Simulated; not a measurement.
# SrNi2As2O8, LDA: a self-consistent calculation at fixed positions

Program: an electronic-structure code (development build), plane waves with its own PAW datasets. The cell is a known structure type with other elements put in, at an estimated volume. It was generated, and needn't be a real material.

## Input

Lengths are in Å, energies in eV and positions fractional. Keys for the starting density, mixing and convergence are left out.

```yaml
crystal:
  lattice:
    - [4.986619, 0.0, 0.0]
    - [-2.493309, 4.318539, 0.0]
    - [0.0, -2.879023, 7.798456]
  atoms:
    - { symbol: Sr, position: [0.0, 0.0, 0.0] }
    - { symbol: Ni, position: [0.17014, 0.34028, 0.51042] }
    - { symbol: Ni, position: [0.82986, 0.65972, 0.48958] }
    - { symbol: As, position: [0.42524, 0.85058, 0.27582] }
    - { symbol: As, position: [0.57476, 0.14942, 0.72418] }
    - { symbol: O, position: [0.35475, 0.7096, 0.06435] }
    - { symbol: O, position: [0.64525, 0.2904, 0.93565] }
    - { symbol: O, position: [0.13106, 0.56702, 0.34428] }
    - { symbol: O, position: [0.77726, 0.90832, 0.34428] }
    - { symbol: O, position: [0.43596, 0.21322, 0.34428] }
    - { symbol: O, position: [0.86894, 0.43298, 0.65572] }
    - { symbol: O, position: [0.22274, 0.09168, 0.65572] }
    - { symbol: O, position: [0.56404, 0.78678, 0.65572] }
kpoints:
  mp_grid: { grid: [4, 5, 3], shift: [0.0, 0.0, 0.0] }
magnetization:
  spin_polarized: false
scf:
  occupations: { method: gaussian, width: 0.01 }
  lower_state_search: "off"
hamiltonian:
  pseudopotentials: { kind: paw }
  xc: lda
basis:
  ecutwfc: 420
```

## Result

- Free energy: -28976.5945 eV per cell, -2228.9688 eV per atom (its zero depends on the PAW datasets)
- Energy extrapolated to zero smearing: -28976.5945 eV per cell
- Valence electrons: 124
- k-points at the start of the run: 31
- Spin: not polarised

Electrons near each atom are the smooth valence density's integral over a sphere (radii in Å: Sr 1.40, Ni 1.38, As 1.40, O 0.95). The spheres may overlap, only waves up to 11 Å⁻¹ are summed, and the values aren't ionic charges.

| Atom | Electrons |
|---|---|
| Sr 1 | 7.86 |
| Ni 2 | 17.64 |
| Ni 3 | 17.64 |
| As 4 | 16.93 |
| As 5 | 16.93 |
| O 6 | 5.75 |
| O 7 | 5.75 |
| O 8 | 5.73 |
| O 9 | 5.73 |
| O 10 | 5.73 |
| O 11 | 5.73 |
| O 12 | 5.73 |
| O 13 | 5.73 |

Long-wave Fourier components of the smooth valence density, as its integral over the cell times exp(-iG·r), in electrons:

| h k l | d, Å | Re | Im |
|---|---|---|---|
| 0 0 1 | 7.798 | -38.6 | 0.00 |
| 1 0 0 | 4.247 | -6.99 | 0.00 |
| 1 -1 0 | 4.247 | -7.00 | 0.00 |
| 0 1 -1 | 4.247 | -6.99 | 0.00 |
| 0 1 0 | 4.051 | 2.31 | 0.00 |
| 1 0 -1 | 4.051 | 2.31 | 0.00 |
| 1 -1 1 | 4.051 | 2.29 | 0.00 |
| 0 0 2 | 3.899 | 9.82 | 0.00 |
| 1 0 1 | 3.474 | -22.5 | 0.00 |
| 1 -1 -1 | 3.474 | -22.5 | 0.00 |
| 0 1 -2 | 3.474 | -22.5 | 0.00 |
| 0 1 1 | 3.174 | 35.8 | 0.00 |
| 1 0 -2 | 3.174 | 35.8 | 0.00 |
| 1 -1 2 | 3.174 | 35.8 | 0.00 |

This state isn't known to be the ground state.
